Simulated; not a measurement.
# Ag2Cu2S4, r2SCAN +U: a self-consistent calculation at fixed positions

Program: an electronic-structure code (development build), plane waves with its own PAW datasets. The cell is a known structure type with other elements put in, at an estimated volume. It was generated, and needn't be a real material.

## Input

Lengths are in Å, energies in eV and positions fractional. Keys for the starting density, mixing and convergence are left out.

```yaml
crystal:
  lattice:
    - [0.0, 3.99651776, 6.75140234]
    - [-1.73054619, 2.99739079, 0.0]
    - [3.46109237, 1.99826383, -6.75140234]
  atoms:
    - { symbol: Ag, position: [0.3054, 0.6946, 0.8473] }
    - { symbol: Ag, position: [0.8054, 0.6946, 0.3473] }
    - { symbol: Cu, position: [0.0, 0.0, 0.0] }
    - { symbol: Cu, position: [0.5, 0.0, 0.5] }
    - { symbol: S, position: [0.0406, 0.4594, 0.2297] }
    - { symbol: S, position: [0.5406, 0.4594, 0.7297] }
    - { symbol: S, position: [0.4648, 0.5352, 0.2676] }
    - { symbol: S, position: [0.9648, 0.5352, 0.7676] }
kpoints:
  mp_grid: { grid: [4, 6, 3], shift: [0.5, 0.0, 0.5] }
magnetization:
  spin_polarized: true
scf:
  occupations: { method: gaussian, width: 0.0181 }
hamiltonian:
  pseudopotentials: { kind: paw }
  xc: r2scan
  hubbard:
    projectors: all-electron-ortho-atomic
    sites: [{ species: Cu, l: d, u_eff: 5.94 }]
basis:
  ecutwfc: 500
```

## Result

- Free energy: -32091.4547 eV per cell, -4011.4318 eV per atom (its zero depends on the PAW datasets)
- Energy extrapolated to zero smearing: -32091.4543 eV per cell
- Valence electrons: 100
- k-points at the start of the run: 36
- Spin: collinear, with every site's spin moment under 0.01 μB

Electrons near each atom are the smooth valence density's integral over a sphere (radii in Å: Ag 1.40, Cu 1.40, S 1.32). The spheres may overlap, only waves up to 11 Å⁻¹ are summed, and the values aren't ionic charges.

| Atom | Electrons |
|---|---|
| Ag 1 | 18.02 |
| Ag 2 | 18.02 |
| Cu 3 | 18.77 |
| Cu 4 | 18.77 |
| S 5 | 5.31 |
| S 6 | 5.31 |
| S 7 | 5.34 |
| S 8 | 5.34 |

Long-wave Fourier components of the smooth valence density, as its integral over the cell times exp(-iG·r), in electrons:

| h k l | d, Å | Re | Im |
|---|---|---|---|
| 1 0 -1 | 6.751 | 9.40 | -9.14 |
| 2 0 -2 | 3.376 | 44.8 | 14.2 |
| 1 0 1 | 2.965 | 42.2 | -20.4 |
| 1 1 1 | 2.965 | 42.2 | 20.4 |
| 1 1 -1 | 2.965 | 42.2 | -20.4 |
| 0 0 2 | 2.874 | 10.9 | 22.8 |
| 0 1 0 | 2.874 | 11.0 | 22.8 |
| 2 1 0 | 2.874 | 10.9 | -22.8 |
| 2 0 0 | 2.579 | 16.6 | 14.1 |
| 0 1 2 | 2.579 | 16.6 | -14.1 |
| 2 1 -2 | 2.579 | 16.6 | 14.1 |
| 1 0 -3 | 2.409 | 24.3 | 21.1 |
| 1 -1 -1 | 2.409 | 24.3 | 21.1 |
| 3 1 -1 | 2.409 | 24.3 | 21.1 |

This state isn't known to be the ground state.
